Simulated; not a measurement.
# Ge2Te2Zr2, r2SCAN: a self-consistent calculation at fixed positions

Program: an electronic-structure code (development build), plane waves with its own PAW datasets. The cell is a known structure type with other elements put in, at an estimated volume. It was generated, and needn't be a real material.

## Input

Lengths are in Å, energies in eV and positions fractional. Keys for the starting density, mixing and convergence are left out.

```yaml
crystal:
  lattice:
    - [3.688916, 0.0, 0.0]
    - [0.0, 3.688916, 0.0]
    - [0.0, 0.0, 8.4919]
  atoms:
    - { symbol: Ge, position: [0.0, 0.0, 0.0] }
    - { symbol: Ge, position: [0.5, 0.5, 0.0] }
    - { symbol: Te, position: [0.0, 0.5, 0.636] }
    - { symbol: Te, position: [0.5, 0.0, 0.364] }
    - { symbol: Zr, position: [0.0, 0.5, 0.225] }
    - { symbol: Zr, position: [0.5, 0.0, 0.775] }
kpoints:
  mp_grid: { grid: [5, 5, 2], shift: [0.5, 0.5, 0.0] }
magnetization:
  spin_polarized: false
scf:
  occupations: { method: fermi_dirac }
  lower_state_search: "off"
hamiltonian:
  pseudopotentials: { kind: paw }
  xc: r2scan
basis:
  ecutwfc: 500
```

## Result

- Free energy: -30989.4231 eV per cell, -5164.9039 eV per atom (its zero depends on the PAW datasets)
- Energy extrapolated to zero smearing: -30989.3925 eV per cell
- Valence electrons: 84
- k-points at the start of the run: 12
- Spin: not polarised

Electrons near each atom are the smooth valence density's integral over a sphere (radii in Å: Ge 1.40, Te 1.40, Zr 1.40). The spheres may overlap, only waves up to 11 Å⁻¹ are summed, and the values aren't ionic charges.

| Atom | Electrons |
|---|---|
| Ge 1 | 13.54 |
| Ge 2 | 13.54 |
| Te 3 | 14.34 |
| Te 4 | 14.34 |
| Zr 5 | 10.33 |
| Zr 6 | 10.33 |

Long-wave Fourier components of the smooth valence density, as its integral over the cell times exp(-iG·r), in electrons:

| h k l | d, Å | Re | Im |
|---|---|---|---|
| 0 0 1 | 8.492 | 10.5 | 0.00 |
| 0 0 2 | 4.246 | 3.98 | 0.00 |
| 0 1 1 | 3.384 | 0.00 | -2.33 |
| 0 1 -1 | 3.384 | 0.00 | 2.33 |
| 1 0 1 | 3.384 | 0.00 | 2.33 |
| 1 0 -1 | 3.384 | 0.00 | -2.33 |
| 0 0 3 | 2.831 | 28.5 | 0.00 |
| 0 1 2 | 2.785 | 0.00 | 20.9 |
| 0 1 -2 | 2.785 | 0.00 | -20.9 |
| 1 0 2 | 2.785 | 0.00 | -20.9 |
| 1 0 -2 | 2.785 | 0.00 | 20.9 |
| 1 1 0 | 2.608 | -8.43 | 0.00 |
| 1 -1 0 | 2.608 | -8.43 | 0.00 |
| 1 1 1 | 2.494 | 26.1 | 0.00 |

This state isn't known to be the ground state.
